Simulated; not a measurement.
# S6I2Os, PBE: a self-consistent calculation at fixed positions

Program: an electronic-structure code (development build), plane waves with its own PAW datasets. The cell is a known structure type with other elements put in, then strained and with its atoms displaced. It was generated, and needn't be a real material.

## Input

Lengths are in Å, energies in eV and positions fractional. Keys for the starting density, mixing and convergence are left out.

```yaml
crystal:
  lattice:
    - [0.040239, 3.990224, 4.18386]
    - [3.855464, 0.140335, 4.083764]
    - [3.945845, 3.980508, 0.049955]
  atoms:
    - { symbol: S, position: [0.751004, 0.252373, 0.250047] }
    - { symbol: S, position: [0.247194, 0.757719, 0.240528] }
    - { symbol: S, position: [0.264818, 0.740005, 0.741904] }
    - { symbol: S, position: [0.744647, 0.253865, 0.741166] }
    - { symbol: S, position: [0.250827, 0.245853, 0.763354] }
    - { symbol: S, position: [0.745975, 0.739496, 0.257522] }
    - { symbol: I, position: [0.256369, 0.256388, 0.239092] }
    - { symbol: I, position: [0.75219, 0.745379, 0.75641] }
    - { symbol: Os, position: [0.995877, 0.997174, 0.001282] }
kpoints:
  mp_grid: { grid: [4, 4, 4], shift: [0.0, 0.0, 0.0] }
magnetization:
  spin_polarized: false
scf:
  occupations: { method: fermi_dirac }
  lower_state_search: "off"
hamiltonian:
  pseudopotentials: { kind: paw }
  xc: pbe
basis:
  ecutwfc: 420
```

## Result

- Free energy: -31804.7104 eV per cell, -3533.8567 eV per atom (its zero depends on the PAW datasets)
- Energy extrapolated to zero smearing: -31804.6218 eV per cell
- Valence electrons: 86
- k-points at the start of the run: 36
- Spin: not polarised

Electrons near each atom are the smooth valence density's integral over a sphere (radii in Å: S 1.32, I 1.40, Os 1.40). The spheres may overlap, only waves up to 11 Å⁻¹ are summed, and the values aren't ionic charges.

| Atom | Electrons |
|---|---|
| S 1 | 6.11 |
| S 2 | 6.21 |
| S 3 | 5.98 |
| S 4 | 5.99 |
| S 5 | 5.88 |
| S 6 | 5.85 |
| I 7 | 15.20 |
| I 8 | 15.20 |
| Os 9 | 17.60 |

Long-wave Fourier components of the smooth valence density, as its integral over the cell times exp(-iG·r), in electrons:

| h k l | d, Å | Re | Im |
|---|---|---|---|
| 1 1 1 | 4.667 | 11.5 | 0.43 |
| 1 0 0 | 4.598 | 11.5 | 0.35 |
| 0 0 1 | 4.592 | 13.7 | -0.10 |
| 0 1 0 | 4.450 | 10.9 | 0.21 |
| 1 1 0 | 4.106 | -5.57 | 0.61 |
| 1 0 1 | 3.912 | -5.58 | -0.67 |
| 0 1 1 | 3.879 | -5.58 | -0.44 |
| 2 1 1 | 2.887 | 23.3 | -0.94 |
| 1 0 -1 | 2.839 | 23.0 | -0.63 |
| 1 1 2 | 2.802 | 22.7 | -0.79 |
| 1 2 1 | 2.801 | 22.8 | -0.22 |
| 0 1 -1 | 2.780 | 22.6 | -0.23 |
| 1 -1 0 | 2.709 | 22.1 | -0.43 |
| 2 1 0 | 2.479 | 8.25 | 0.46 |

This state isn't known to be the ground state.
